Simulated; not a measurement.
# Ti9Hg3, a composed functional: a self-consistent calculation at fixed positions

Program: an electronic-structure code (development build), plane waves with its own PAW datasets. The cell is a slab in vacuum. It was generated, and needn't be a real material.

## Input

Lengths are in Å, energies in eV and positions fractional. Keys for the starting density, mixing and convergence are left out.

```yaml
crystal:
  lattice:
    - [4.144576, 0.0, 0.0]
    - [0.108437, -4.278756, 0.0]
    - [0.0, 0.0, 21.164555]
  atoms:
    - { symbol: Ti, position: [0.98534, 0.492474, 0.041695] }
    - { symbol: Ti, position: [0.938307, 0.445031, 0.243041] }
    - { symbol: Ti, position: [0.925439, 0.547741, 0.457199] }
    - { symbol: Ti, position: [0.447497, 0.38859, 0.161352] }
    - { symbol: Ti, position: [0.465899, 0.592657, 0.356526] }
    - { symbol: Ti, position: [0.449857, 0.661775, 0.543855] }
    - { symbol: Ti, position: [0.386956, 0.988129, 0.05572] }
    - { symbol: Ti, position: [0.477819, 0.988685, 0.249992] }
    - { symbol: Ti, position: [0.47382, 0.012021, 0.443137] }
    - { symbol: Hg, position: [0.054651, 0.02196, 0.146851] }
    - { symbol: Hg, position: [0.926981, 0.089615, 0.347233] }
    - { symbol: Hg, position: [0.962735, 0.052852, 0.553122] }
kpoints:
  mp_grid: { grid: [4, 4, 1], shift: [0.5, 0.5, 0.0] }
magnetization:
  spin_polarized: false
scf:
  occupations: { method: fermi_dirac }
  lower_state_search: "off"
hamiltonian:
  pseudopotentials: { kind: paw }
  xc: { exchange: { pbe: 0.27, slater: 0.73 }, correlation: pbe }
basis:
  ecutwfc: 420
```

## Result

- Free energy: -62609.9402 eV per cell, -5217.4950 eV per atom (its zero depends on the PAW datasets)
- Energy extrapolated to zero smearing: -62609.5805 eV per cell
- Valence electrons: 168
- k-points at the start of the run: 8
- Spin: not polarised

Electrons near each atom are the smooth valence density's integral over a sphere (radii in Å: Ti 1.40, Hg 1.40). The spheres may overlap, only waves up to 11 Å⁻¹ are summed, and the values aren't ionic charges.

| Atom | Electrons |
|---|---|
| Ti 1 | 10.59 |
| Ti 2 | 10.90 |
| Ti 3 | 10.83 |
| Ti 4 | 11.17 |
| Ti 5 | 10.80 |
| Ti 6 | 10.79 |
| Ti 7 | 10.89 |
| Ti 8 | 10.90 |
| Ti 9 | 10.92 |
| Hg 10 | 19.04 |
| Hg 11 | 18.81 |
| Hg 12 | 18.69 |

Long-wave Fourier components of the smooth valence density, as its integral over the cell times exp(-iG·r), in electrons:

| h k l | d, Å | Re | Im |
|---|---|---|---|
| 0 0 1 | 21.165 | -30.0 | -79.8 |
| 0 0 2 | 10.582 | 19.6 | -18.1 |
| 0 0 3 | 7.055 | -18.6 | -6.57 |
| 0 0 4 | 5.291 | -1.42 | -22.0 |
| 0 1 0 | 4.279 | 25.1 | -8.95 |
| 0 0 5 | 4.233 | 4.20 | 19.2 |
| 0 1 1 | 4.194 | -19.0 | -17.0 |
| 0 1 -1 | 4.194 | 4.59 | 2.44 |
| 1 0 0 | 4.143 | 18.1 | -2.70 |
| 1 0 1 | 4.066 | -3.07 | -19.6 |
| 1 0 -1 | 4.066 | 0.96 | -10.8 |
| 0 1 2 | 3.967 | -2.95 | 2.59 |
| 0 1 -2 | 3.967 | 6.07 | 20.6 |
| 1 0 2 | 3.858 | -10.3 | -11.3 |

This state isn't known to be the ground state.
